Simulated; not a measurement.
# Ta2O7SrLi2, PBE: a self-consistent calculation at fixed positions

Program: an electronic-structure code (development build), plane waves with its own PAW datasets. The cell matches entry 7221013 of the Crystallography Open Database, at 1.043 times its volume per atom.

## Input

Lengths are in Å, energies in eV and positions fractional. Keys for the starting density, mixing and convergence are left out.

```yaml
crystal:
  lattice:
    - [0.0, 4.005878, 0.0]
    - [4.005878, 0.0, 0.0]
    - [2.002939, 2.002939, -9.228964]
  atoms:
    - { symbol: Ta, position: [0.38532, 0.38532, 0.22936] }
    - { symbol: Ta, position: [0.61468, 0.61468, 0.77064] }
    - { symbol: O, position: [0.2817, 0.2817, 0.4366] }
    - { symbol: O, position: [0.7183, 0.7183, 0.5634] }
    - { symbol: O, position: [0.6014, 0.1014, 0.7972] }
    - { symbol: O, position: [0.1014, 0.6014, 0.7972] }
    - { symbol: O, position: [0.3986, 0.8986, 0.2028] }
    - { symbol: O, position: [0.8986, 0.3986, 0.2028] }
    - { symbol: Sr, position: [0.0, 0.0, 0.0] }
    - { symbol: O, position: [0.5, 0.5, 0.0] }
    - { symbol: Li, position: [0.75, 0.25, 0.5] }
    - { symbol: Li, position: [0.25, 0.75, 0.5] }
kpoints:
  mp_grid: { grid: [5, 5, 2], shift: [0.0, 0.0, 0.0] }
magnetization:
  spin_polarized: false
scf:
  occupations: { method: fermi_dirac }
  lower_state_search: "off"
hamiltonian:
  pseudopotentials: { kind: paw }
  xc: pbe
basis:
  ecutwfc: 420
```

## Result

- Free energy: -27806.3969 eV per cell, -2317.1997 eV per atom (its zero depends on the PAW datasets)
- Energy extrapolated to zero smearing: -27806.3969 eV per cell
- Valence electrons: 84
- k-points at the start of the run: 18
- Spin: not polarised

Electrons near each atom are the smooth valence density's integral over a sphere (radii in Å: Ta 1.40, O 0.95, Sr 1.40, Li 1.40). The spheres may overlap, only waves up to 11 Å⁻¹ are summed, and the values aren't ionic charges.

| Atom | Electrons |
|---|---|
| Ta 1 | 11.73 |
| Ta 2 | 11.73 |
| O 3 | 5.74 |
| O 4 | 5.74 |
| O 5 | 5.77 |
| O 6 | 5.77 |
| O 7 | 5.77 |
| O 8 | 5.77 |
| Sr 9 | 8.04 |
| O 10 | 5.73 |
| Li 11 | 3.09 |
| Li 12 | 3.09 |

Long-wave Fourier components of the smooth valence density, as its integral over the cell times exp(-iG·r), in electrons:

| h k l | d, Å | Re | Im |
|---|---|---|---|
| 0 0 1 | 9.229 | 8.40 | 0.00 |
| 0 0 2 | 4.614 | -11.2 | 0.00 |
| 0 1 0 | 3.915 | -13.5 | 0.00 |
| 0 1 1 | 3.915 | -13.5 | 0.00 |
| 1 0 0 | 3.915 | -13.5 | 0.00 |
| 1 0 1 | 3.915 | -13.5 | 0.00 |
| 0 1 2 | 3.357 | 13.8 | 0.00 |
| 0 1 -1 | 3.357 | 13.8 | 0.00 |
| 1 0 2 | 3.357 | 13.8 | 0.00 |
| 1 0 -1 | 3.357 | 13.8 | 0.00 |
| 0 0 3 | 3.076 | -17.0 | 0.00 |
| 1 1 1 | 2.833 | 8.43 | 0.00 |
| 1 -1 0 | 2.833 | 8.43 | 0.00 |
| 0 1 3 | 2.715 | 2.86 | 0.00 |

This state isn't known to be the ground state.
